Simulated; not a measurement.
# Cs2SbAgCl6, a composed functional: a self-consistent calculation at fixed positions

Program: an electronic-structure code (development build), plane waves with its own PAW datasets. The cell matches entry 1546185 of the Crystallography Open Database, at 1.045 times its volume per atom.

## Input

Lengths are in Å, energies in eV and positions fractional. Keys for the starting density, mixing and convergence are left out.

```yaml
crystal:
  lattice:
    - [0.0, 5.410077, 5.410077]
    - [5.410077, 0.0, 5.410077]
    - [5.410077, 5.410077, 0.0]
  atoms:
    - { symbol: Cs, position: [0.25, 0.25, 0.25] }
    - { symbol: Cs, position: [0.75, 0.75, 0.75] }
    - { symbol: Sb, position: [0.0, 0.0, 0.0] }
    - { symbol: Ag, position: [0.5, 0.5, 0.5] }
    - { symbol: Cl, position: [0.75373, 0.24627, 0.24627] }
    - { symbol: Cl, position: [0.24627, 0.75373, 0.24627] }
    - { symbol: Cl, position: [0.24627, 0.75373, 0.75373] }
    - { symbol: Cl, position: [0.75373, 0.24627, 0.75373] }
    - { symbol: Cl, position: [0.24627, 0.24627, 0.75373] }
    - { symbol: Cl, position: [0.75373, 0.75373, 0.24627] }
kpoints:
  mp_grid: { grid: [3, 3, 3], shift: [0.0, 0.0, 0.0] }
magnetization:
  spin_polarized: false
scf:
  occupations: { method: methfessel_paxton, width: 0.0177 }
  lower_state_search: "off"
hamiltonian:
  pseudopotentials: { kind: paw }
  xc:
    exchange: { pbe: { weight: 1.0, kappa: 0.826, mu: 0.116 } }
    correlation: pbesol
basis:
  ecutwfc: 420
```

## Result

- Free energy: -31441.1746 eV per cell, -3144.1175 eV per atom (its zero depends on the PAW datasets)
- Energy extrapolated to zero smearing: -31441.1746 eV per cell
- Valence electrons: 94
- k-points at the start of the run: 4
- Spin: not polarised

Electrons near each atom are the smooth valence density's integral over a sphere (radii in Å: Cs 1.40, Sb 1.40, Ag 1.40, Cl 1.28). The spheres may overlap, only waves up to 11 Å⁻¹ are summed, and the values aren't ionic charges.

| Atom | Electrons |
|---|---|
| Cs 1 | 6.67 |
| Cs 2 | 6.67 |
| Sb 3 | 12.80 |
| Ag 4 | 17.84 |
| Cl 5 | 6.17 |
| Cl 6 | 6.17 |
| Cl 7 | 6.17 |
| Cl 8 | 6.17 |
| Cl 9 | 6.17 |
| Cl 10 | 6.17 |

Long-wave Fourier components of the smooth valence density, as its integral over the cell times exp(-iG·r), in electrons:

| h k l | d, Å | Re | Im |
|---|---|---|---|
| 0 0 1 | 6.247 | -3.46 | 0.00 |
| 0 1 0 | 6.247 | -3.46 | 0.00 |
| 1 0 0 | 6.247 | -3.46 | 0.00 |
| 1 1 1 | 6.247 | -3.46 | 0.00 |
| 0 1 1 | 5.410 | 27.8 | 0.00 |
| 1 0 1 | 5.410 | 27.8 | 0.00 |
| 1 1 0 | 5.410 | 27.8 | 0.00 |
| 0 1 -1 | 3.825 | 24.4 | 0.00 |
| 1 0 -1 | 3.825 | 24.4 | 0.00 |
| 1 1 2 | 3.825 | 24.4 | 0.00 |
| 1 -1 0 | 3.825 | 24.4 | 0.00 |
| 1 2 1 | 3.825 | 24.4 | 0.00 |
| 2 1 1 | 3.825 | 24.4 | 0.00 |
| 1 1 -1 | 3.262 | -4.23 | 0.00 |

This state isn't known to be the ground state.
